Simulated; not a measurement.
# In2Co3S2, r2SCAN: a self-consistent calculation at fixed positions

Program: an electronic-structure code (development build), plane waves with its own PAW datasets. The cell is strained, with displaced atoms. It was generated, and needn't be a real material.

## Input

Lengths are in Å, energies in eV and positions fractional. Keys for the starting density, mixing and convergence are left out.

```yaml
crystal:
  lattice:
    - [-0.006161, -3.097617, 4.386379]
    - [2.596156, -1.598034, -4.356253]
    - [2.913555, 1.587464, 4.341138]
  atoms:
    - { symbol: In, position: [0.994083, 0.968227, 0.024447] }
    - { symbol: Co, position: [0.968761, 0.542772, 0.541654] }
    - { symbol: Co, position: [0.48683, 0.971564, 0.456019] }
    - { symbol: Co, position: [0.994241, 0.977445, 0.445604] }
    - { symbol: S, position: [0.783708, 0.265894, 0.747873] }
    - { symbol: S, position: [0.216681, 0.68916, 0.150029] }
    - { symbol: In, position: [0.545556, 0.546161, 0.495085] }
kpoints:
  mp_grid: { grid: [4, 4, 4], shift: [0.0, 0.0, 0.0] }
magnetization:
  spin_polarized: false
scf:
  occupations: { method: fermi_dirac }
  lower_state_search: "off"
hamiltonian:
  pseudopotentials: { kind: paw }
  xc: r2scan
basis:
  ecutwfc: 500
```

## Result

- Free energy: -28429.4268 eV per cell, -4061.3467 eV per atom (its zero depends on the PAW datasets)
- Energy extrapolated to zero smearing: -28429.3491 eV per cell
- Valence electrons: 89
- k-points at the start of the run: 36
- Spin: not polarised

Electrons near each atom are the smooth valence density's integral over a sphere (radii in Å: In 1.40, Co 1.39, S 1.32). The spheres may overlap, only waves up to 11 Å⁻¹ are summed, and the values aren't ionic charges.

| Atom | Electrons |
|---|---|
| In 1 | 11.62 |
| Co 2 | 17.66 |
| Co 3 | 16.97 |
| Co 4 | 17.92 |
| S 5 | 6.19 |
| S 6 | 5.78 |
| In 7 | 11.59 |

Long-wave Fourier components of the smooth valence density, as its integral over the cell times exp(-iG·r), in electrons:

| h k l | d, Å | Re | Im |
|---|---|---|---|
| 0 0 1 | 4.548 | -40.2 | -6.18 |
| 1 0 0 | 4.417 | 16.5 | 5.37 |
| 0 1 0 | 4.382 | 13.1 | 13.1 |
| 1 -1 1 | 4.362 | 11.9 | -1.61 |
| 1 -1 0 | 3.847 | -1.66 | -6.87 |
| 1 0 1 | 3.841 | -2.13 | -4.63 |
| 0 1 -1 | 3.810 | -3.68 | 5.63 |
| 1 0 -1 | 2.759 | 7.10 | -6.39 |
| 0 1 1 | 2.753 | 5.98 | -16.9 |
| 1 -1 2 | 2.729 | 3.48 | 1.15 |
| 2 -1 1 | 2.685 | 4.72 | -4.61 |
| 1 1 0 | 2.681 | 4.38 | -1.64 |
| 1 -2 1 | 2.658 | 5.70 | -7.63 |
| 1 -1 -1 | 2.362 | 7.37 | 8.61 |

This state isn't known to be the ground state.
